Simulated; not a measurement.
# BiNa6, r2SCAN: a self-consistent calculation at fixed positions

Program: an electronic-structure code (development build), plane waves with its own PAW datasets. The cell is a crystal's, with a point defect. It was generated, and needn't be a real material.

## Input

Lengths are in Å, energies in eV and positions fractional. Keys for the starting density, mixing and convergence are left out.

```yaml
crystal:
  lattice:
    - [5.393787, 0.003661, 0.008709]
    - [-2.693723, 4.741276, -0.010817]
    - [0.015434, -0.013224, 9.627668]
  atoms:
    - { symbol: Bi, position: [0.551581, 0.298414, 0.771469] }
    - { symbol: Na, position: [0.076542, 0.954775, 0.25147] }
    - { symbol: Na, position: [0.991953, 0.019926, 0.750647] }
    - { symbol: Na, position: [0.276585, 0.624524, 0.577228] }
    - { symbol: Na, position: [0.612165, 0.36672, 0.049687] }
    - { symbol: Na, position: [0.331254, 0.655477, 0.919613] }
    - { symbol: Na, position: [0.690721, 0.301323, 0.413675] }
kpoints:
  mp_grid: { grid: [4, 4, 2], shift: [0.5, 0.0, 0.5] }
magnetization:
  spin_polarized: false
scf:
  occupations: { method: fermi_dirac, width: 0.0201 }
  lower_state_search: "off"
hamiltonian:
  pseudopotentials: { kind: paw }
  xc: r2scan
basis:
  ecutwfc: 500
```

## Result

- Free energy: -21343.1600 eV per cell, -3049.0229 eV per atom (its zero depends on the PAW datasets)
- Energy extrapolated to zero smearing: -21343.1569 eV per cell
- Valence electrons: 69
- k-points at the start of the run: 16
- Spin: not polarised

Electrons near each atom are the smooth valence density's integral over a sphere (radii in Å: Bi 1.40, Na 1.40). The spheres may overlap, only waves up to 11 Å⁻¹ are summed, and the values aren't ionic charges.

| Atom | Electrons |
|---|---|
| Bi 1 | 13.00 |
| Na 2 | 8.21 |
| Na 3 | 8.35 |
| Na 4 | 8.19 |
| Na 5 | 8.34 |
| Na 6 | 8.24 |
| Na 7 | 8.21 |

Long-wave Fourier components of the smooth valence density, as its integral over the cell times exp(-iG·r), in electrons:

| h k l | d, Å | Re | Im |
|---|---|---|---|
| 0 0 1 | 9.628 | 2.58 | 15.0 |
| 0 0 2 | 4.814 | -8.51 | 5.84 |
| 0 1 0 | 4.743 | -5.79 | -11.0 |
| 1 0 0 | 4.691 | -10.1 | -1.66 |
| 1 -1 0 | 4.686 | -0.67 | -14.9 |
| 0 1 -1 | 4.259 | -4.64 | 4.77 |
| 0 1 1 | 4.250 | 0.31 | -4.54 |
| 1 -1 1 | 4.220 | -0.65 | -2.88 |
| 1 0 1 | 4.220 | -2.14 | -8.43 |
| 1 0 -1 | 4.215 | -11.0 | 8.35 |
| 1 -1 -1 | 4.207 | 12.4 | -4.97 |
| 0 1 -2 | 3.383 | -24.7 | 4.66 |
| 0 1 2 | 3.374 | -16.3 | 6.61 |
| 1 -1 2 | 3.365 | -16.1 | 6.81 |

This state isn't known to be the ground state.
